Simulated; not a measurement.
# ThSe, PBE: a self-consistent calculation at fixed positions

Program: an electronic-structure code (development build), plane waves with its own PAW datasets. The cell is a known structure type with other elements put in, at an estimated volume. It was generated, and needn't be a real material.

## Input

Lengths are in Å, energies in eV and positions fractional. Keys for the starting density, mixing and convergence are left out.

```yaml
crystal:
  lattice:
    - [0.0, 2.910195, 2.910195]
    - [2.910195, 0.0, 2.910195]
    - [2.910195, 2.910195, 0.0]
  atoms:
    - { symbol: Th, position: [0.0, 0.0, 0.0] }
    - { symbol: Se, position: [0.5, 0.5, 0.5] }
kpoints:
  mp_grid: { grid: [5, 5, 5], shift: [0.0, 0.0, 0.0] }
magnetization:
  spin_polarized: false
scf:
  occupations: { method: fermi_dirac }
  lower_state_search: "off"
hamiltonian:
  pseudopotentials: { kind: paw }
  xc: pbe
basis:
  ecutwfc: 420
```

## Result

- Free energy: -18705.7462 eV per cell, -9352.8731 eV per atom (its zero depends on the PAW datasets)
- Energy extrapolated to zero smearing: -18705.7130 eV per cell
- Valence electrons: 28
- k-points at the start of the run: 10
- Spin: not polarised

Electrons near each atom are the smooth valence density's integral over a sphere (radii in Å: Th 1.40, Se 1.40). The spheres may overlap, only waves up to 11 Å⁻¹ are summed, and the values aren't ionic charges.

| Atom | Electrons |
|---|---|
| Th 1 | 8.62 |
| Se 2 | 15.34 |

Long-wave Fourier components of the smooth valence density, as its integral over the cell times exp(-iG·r), in electrons:

| h k l | d, Å | Re | Im |
|---|---|---|---|
| 0 0 1 | 3.360 | -6.94 | 0.00 |
| 0 1 0 | 3.360 | -6.94 | 0.00 |
| 1 0 0 | 3.360 | -6.94 | 0.00 |
| 1 1 1 | 3.360 | -6.94 | 0.00 |
| 0 1 1 | 2.910 | 14.2 | 0.00 |
| 1 0 1 | 2.910 | 14.2 | 0.00 |
| 1 1 0 | 2.910 | 14.2 | 0.00 |
| 1 2 1 | 2.058 | 9.23 | 0.00 |
| 2 1 1 | 2.058 | 9.23 | 0.00 |
| 0 1 -1 | 2.058 | 9.23 | 0.00 |
| 1 0 -1 | 2.058 | 9.23 | 0.00 |
| 1 1 2 | 2.058 | 9.23 | 0.00 |
| 1 -1 0 | 2.058 | 9.23 | 0.00 |
| 0 1 2 | 1.755 | -6.33 | 0.00 |

This state isn't known to be the ground state.
